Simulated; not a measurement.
# Gd2O6H7, PBE: a self-consistent calculation at fixed positions

Program: an electronic-structure code (development build), plane waves with its own PAW datasets. The cell is a crystal's, with a point defect. It was generated, and needn't be a real material.

## Input

Lengths are in Å, energies in eV and positions fractional. Keys for the starting density, mixing and convergence are left out.

```yaml
crystal:
  lattice:
    - [3.154651, 5.469921, 0.013179]
    - [-3.183091, 5.486341, 0.011974]
    - [0.00069, 0.008312, 3.620549]
  atoms:
    - { symbol: Gd, position: [0.654892, 0.664212, 0.244892] }
    - { symbol: Gd, position: [0.332179, 0.330454, 0.743743] }
    - { symbol: O, position: [0.596682, 0.077371, 0.250929] }
    - { symbol: O, position: [0.917254, 0.688732, 0.742527] }
    - { symbol: O, position: [0.303925, 0.603273, 0.251479] }
    - { symbol: O, position: [0.389324, 0.930596, 0.761312] }
    - { symbol: O, position: [0.079676, 0.316946, 0.248934] }
    - { symbol: O, position: [0.680785, 0.391695, 0.750036] }
    - { symbol: H, position: [0.750952, 0.078745, 0.244918] }
    - { symbol: H, position: [0.911539, 0.836339, 0.759372] }
    - { symbol: H, position: [0.171686, 0.752592, 0.231565] }
    - { symbol: H, position: [0.251243, 0.909214, 0.746329] }
    - { symbol: H, position: [0.088733, 0.15907, 0.260728] }
    - { symbol: H, position: [0.841098, 0.251917, 0.735583] }
    - { symbol: H, position: [0.058473, 0.983912, 0.998376] }
kpoints:
  mp_grid: { grid: [4, 4, 5], shift: [0.5, 0.0, 0.5] }
magnetization:
  spin_polarized: false
scf:
  occupations: { method: fermi_dirac }
  lower_state_search: "off"
hamiltonian:
  pseudopotentials: { kind: paw }
  xc: pbe
basis:
  ecutwfc: 420
```

## Result

- Free energy: -22173.5288 eV per cell, -1478.2353 eV per atom (its zero depends on the PAW datasets)
- Energy extrapolated to zero smearing: -22172.7675 eV per cell
- Valence electrons: 79
- k-points at the start of the run: 40
- Spin: not polarised

Electrons near each atom are the smooth valence density's integral over a sphere (radii in Å: Gd 1.40, O 0.95, H 0.66). The spheres may overlap, only waves up to 11 Å⁻¹ are summed, and the values aren't ionic charges.

| Atom | Electrons |
|---|---|
| Gd 1 | 15.70 |
| Gd 2 | 15.74 |
| O 3 | 5.82 |
| O 4 | 5.87 |
| O 5 | 5.91 |
| O 6 | 5.86 |
| O 7 | 5.83 |
| O 8 | 5.85 |
| H 9 | 1.03 |
| H 10 | 1.20 |
| H 11 | 1.27 |
| H 12 | 1.13 |
| H 13 | 1.05 |
| H 14 | 1.09 |
| H 15 | 0.61 |

Long-wave Fourier components of the smooth valence density, as its integral over the cell times exp(-iG·r), in electrons:

| h k l | d, Å | Re | Im |
|---|---|---|---|
| 0 1 0 | 5.498 | -14.9 | -0.39 |
| 1 1 0 | 5.478 | -15.0 | -0.46 |
| 1 0 0 | 5.474 | -15.9 | -1.49 |
| 0 0 1 | 3.620 | 0.86 | -0.03 |
| 1 2 0 | 3.171 | 10.4 | 0.89 |
| 1 -1 0 | 3.169 | 11.2 | -0.48 |
| 2 1 0 | 3.157 | 11.8 | 1.58 |
| 1 1 1 | 3.027 | -10.2 | -1.80 |
| 0 1 1 | 3.027 | 12.2 | 1.37 |
| 1 0 1 | 3.023 | 10.4 | 0.62 |
| 0 1 -1 | 3.021 | -9.89 | 0.15 |
| 1 0 -1 | 3.016 | -9.68 | -0.52 |
| 1 1 -1 | 3.014 | 11.8 | -0.60 |
| 0 2 0 | 2.749 | -8.78 | -0.15 |

This state isn't known to be the ground state.
